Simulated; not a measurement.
# Al4Th2, PBE: a self-consistent calculation at fixed positions

Program: an electronic-structure code (development build), plane waves with its own PAW datasets. The cell is strained, with displaced atoms. It was generated, and needn't be a real material.

## Input

Lengths are in Å, energies in eV and positions fractional. Keys for the starting density, mixing and convergence are left out.

```yaml
crystal:
  lattice:
    - [4.461747, 0.03638, -0.084855]
    - [-2.199368, 3.839362, 0.081732]
    - [-0.16097, 0.086094, 8.14986]
  atoms:
    - { symbol: Al, position: [0.341676, 0.656883, 0.240403] }
    - { symbol: Al, position: [0.27531, 0.636792, 0.736713] }
    - { symbol: Al, position: [0.61876, 0.274499, 0.234053] }
    - { symbol: Al, position: [0.650582, 0.340245, 0.756269] }
    - { symbol: Th, position: [0.997951, 0.018034, 0.005473] }
    - { symbol: Th, position: [0.993797, 0.016802, 0.501096] }
kpoints:
  mp_grid: { grid: [5, 5, 3], shift: [0.5, 0.5, 0.0] }
magnetization:
  spin_polarized: false
scf:
  occupations: { method: cold, width: 0.0255 }
  lower_state_search: "off"
hamiltonian:
  pseudopotentials: { kind: paw }
  xc: pbe
basis:
  ecutwfc: 420
```

## Result

- Free energy: -28619.3913 eV per cell, -4769.8986 eV per atom (its zero depends on the PAW datasets)
- Energy extrapolated to zero smearing: -28619.3913 eV per cell
- Valence electrons: 36
- k-points at the start of the run: 38
- Spin: not polarised

Electrons near each atom are the smooth valence density's integral over a sphere (radii in Å: Al 1.40, Th 1.40). The spheres may overlap, only waves up to 11 Å⁻¹ are summed, and the values aren't ionic charges.

| Atom | Electrons |
|---|---|
| Al 1 | 2.27 |
| Al 2 | 2.25 |
| Al 3 | 2.29 |
| Al 4 | 2.22 |
| Th 5 | 8.52 |
| Th 6 | 8.48 |

Long-wave Fourier components of the smooth valence density, as the integral over the cell of the density times exp(-iG·r), in electrons:

| h k l | d, Å | Re | Im |
|---|---|---|---|
| 0 0 1 | 8.144 | 0.28 | -0.28 |
| 0 0 2 | 4.072 | 7.40 | -1.09 |
| 1 0 0 | 3.889 | 9.25 | -0.13 |
| 0 1 0 | 3.857 | 9.25 | -1.58 |
| 1 -1 0 | 3.832 | 9.04 | 1.46 |
| 1 0 -1 | 3.542 | -0.11 | -0.43 |
| 1 -1 -1 | 3.528 | -0.28 | 0.00 |
| 0 1 1 | 3.514 | -0.08 | -0.82 |
| 1 0 1 | 3.478 | -0.08 | 0.39 |
| 0 1 -1 | 3.457 | 0.08 | 0.44 |
| 1 -1 1 | 3.410 | 0.24 | -0.38 |
| 1 -1 -2 | 2.854 | 7.28 | 1.08 |
| 1 0 -2 | 2.846 | 7.46 | 0.50 |
| 0 1 2 | 2.830 | 7.15 | -0.80 |

This state isn't known to be the ground state.
